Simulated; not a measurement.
# Eu2Ge2Se8Cd2, r2SCAN: a self-consistent calculation at fixed positions

Program: an electronic-structure code (development build), plane waves with its own PAW datasets. The cell is a slab in vacuum. It was generated, and needn't be a real material.

## Input

Lengths are in Å, energies in eV and positions fractional. Keys for the starting density, mixing and convergence are left out.

```yaml
crystal:
  lattice:
    - [6.35573, 0.0, 0.0]
    - [-2.677114, 12.294099, 0.0]
    - [0.0, 0.0, 16.859063]
  atoms:
    - { symbol: Eu, position: [0.339163, 0.704487, 0.283907], spin: 7.0 }
    - { symbol: Eu, position: [0.49984, 0.094688, 0.130162], spin: 7.0 }
    - { symbol: Ge, position: [0.233056, 0.356658, 0.147385] }
    - { symbol: Ge, position: [0.794978, 0.850439, 0.126792] }
    - { symbol: Se, position: [0.171545, 0.445893, 0.263905] }
    - { symbol: Se, position: [0.164296, 0.86305, 0.153452] }
    - { symbol: Se, position: [0.13546, 0.440258, 0.024225] }
    - { symbol: Se, position: [0.576691, 0.659374, 0.123193] }
    - { symbol: Se, position: [0.037249, 0.172227, 0.134318] }
    - { symbol: Se, position: [0.684311, 0.933974, 0.015489] }
    - { symbol: Se, position: [0.670641, 0.92586, 0.241477] }
    - { symbol: Se, position: [0.5909, 0.357687, 0.145043] }
    - { symbol: Cd, position: [0.730181, 0.452122, 0.277186] }
    - { symbol: Cd, position: [0.342497, 0.770508, 0.030792] }
kpoints:
  mp_grid: { grid: [3, 2, 1], shift: [0.0, 0.0, 0.0] }
magnetization:
  spin_polarized: true
scf:
  occupations: { method: methfessel_paxton, width: 0.033 }
  lower_state_search: "off"
hamiltonian:
  pseudopotentials: { kind: paw }
  xc: r2scan
basis:
  ecutwfc: 500
```

## Result

- Free energy: -86534.3921 eV per cell, -6181.0280 eV per atom (its zero depends on the PAW datasets)
- Energy extrapolated to zero smearing: -86534.3925 eV per cell
- Valence electrons: 230
- k-points at the start of the run: 4
- Spin: collinear

Electrons near each atom are the smooth valence density's integral over a sphere (radii in Å: Eu 1.40, Ge 1.40, Se 1.40, Cd 1.40). The spheres may overlap, only waves up to 11 Å⁻¹ are summed, and the values aren't ionic charges. The spin moments are the program's own, from other spheres that don't overlap.

| Atom | Electrons | Spin moment, μB |
|---|---|---|
| Eu 1 | 14.74 | 6.96 |
| Eu 2 | 14.68 | 6.84 |
| Ge 3 | 13.12 | 0.01 |
| Ge 4 | 13.08 | 0.00 |
| Se 5 | 15.04 | 0.06 |
| Se 6 | 15.04 | -0.01 |
| Se 7 | 14.77 | -0.36 |
| Se 8 | 14.95 | -0.04 |
| Se 9 | 14.97 | -0.08 |
| Se 10 | 15.05 | -0.01 |
| Se 11 | 15.05 | -0.03 |
| Se 12 | 15.11 | 0.03 |
| Cd 13 | 18.58 | 0.12 |
| Cd 14 | 18.58 | 0.01 |

Long-wave Fourier components of the smooth valence density, as the integral over the cell of the density times exp(-iG·r), in electrons:

| h k l | d, Å | Re | Im |
|---|---|---|---|
| 0 0 1 | 16.859 | 113 | -156 |
| 0 1 0 | 12.294 | -9.39 | 21.3 |
| 0 1 1 | 9.933 | 22.5 | 27.1 |
| 0 1 -1 | 9.933 | 10.1 | -2.00 |
| 0 0 2 | 8.430 | -30.6 | -101 |
| 0 1 2 | 6.952 | 17.7 | -10.3 |
| 0 1 -2 | 6.952 | 26.7 | 33.4 |
| 1 0 0 | 6.210 | -28.7 | -8.33 |
| 0 2 0 | 6.147 | 5.37 | 62.4 |
| 1 -1 0 | 6.089 | -7.75 | 52.9 |
| 1 0 1 | 5.827 | -14.9 | 9.58 |
| 1 0 -1 | 5.827 | -13.6 | -28.6 |
| 0 2 1 | 5.775 | 28.6 | 23.8 |
| 0 2 -1 | 5.775 | -50.1 | 36.5 |

This state isn't known to be the ground state.
